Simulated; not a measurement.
# YO2Mn, a composed functional: a self-consistent calculation at fixed positions

Program: an electronic-structure code (development build), plane waves with its own PAW datasets. The cell is a known structure type with other elements put in, at an estimated volume. It was generated, and needn't be a real material.

## Input

Lengths are in Å, energies in eV and positions fractional. Keys for the starting density, mixing and convergence are left out.

```yaml
crystal:
  lattice:
    - [0.0, 2.88130003, 0.0]
    - [3.33036935, -1.44065002, 0.0]
    - [-0.05640153, 1.44065002, -5.49933638]
  atoms:
    - { symbol: "Y", position: [0.5, 0.5, 0.5] }
    - { symbol: O, position: [0.3334, 0.8895, 0.2227] }
    - { symbol: O, position: [0.6666, 0.1105, 0.7773] }
    - { symbol: Mn, position: [0.0, 0.0, 0.0] }
kpoints:
  mp_grid: { grid: [7, 5, 4], shift: [0.0, 0.0, 0.0] }
magnetization:
  spin_polarized: false
scf:
  occupations: { method: gaussian, width: 0.0666 }
  lower_state_search: "off"
hamiltonian:
  pseudopotentials: { kind: paw }
  xc: { exchange: { pbe: 0.66, slater: 0.34 }, correlation: lyp }
basis:
  ecutwfc: 420
```

## Result

- Free energy: -8792.6483 eV per cell, -2198.1621 eV per atom (its zero depends on the PAW datasets)
- Energy extrapolated to zero smearing: -8792.6383 eV per cell
- Valence electrons: 38
- k-points at the start of the run: 71
- Spin: not polarised

Electrons near each atom are the smooth valence density's integral over a sphere (radii in Å: Y 1.40, O 0.95, Mn 1.40). The spheres may overlap, only waves up to 11 Å⁻¹ are summed, and the values aren't ionic charges.

| Atom | Electrons |
|---|---|
| Y 1 | 9.03 |
| O 2 | 5.70 |
| O 3 | 5.70 |
| Mn 4 | 15.20 |

Long-wave Fourier components of the smooth valence density, as its integral over the cell times exp(-iG·r), in electrons:

| h k l | d, Å | Re | Im |
|---|---|---|---|
| 0 0 1 | 5.499 | 6.69 | 0.00 |
| 0 1 0 | 3.330 | 12.2 | 0.00 |
| 0 1 -1 | 2.862 | 10.7 | 0.00 |
| 0 1 1 | 2.836 | 21.5 | 0.00 |
| 0 0 2 | 2.750 | 6.71 | 0.00 |
| 1 0 0 | 2.574 | 1.19 | 0.00 |
| 1 -1 1 | 2.574 | 1.18 | 0.00 |
| 1 0 1 | 2.569 | 6.19 | 0.00 |
| 1 -1 0 | 2.569 | 6.19 | 0.00 |
| 1 0 -1 | 2.149 | 16.5 | 0.00 |
| 1 -1 2 | 2.149 | 16.5 | 0.00 |
| 1 -1 -1 | 2.141 | 6.09 | 0.00 |
| 1 0 2 | 2.141 | 6.09 | 0.00 |
| 0 1 -2 | 2.131 | -1.42 | 0.00 |

This state isn't known to be the ground state.
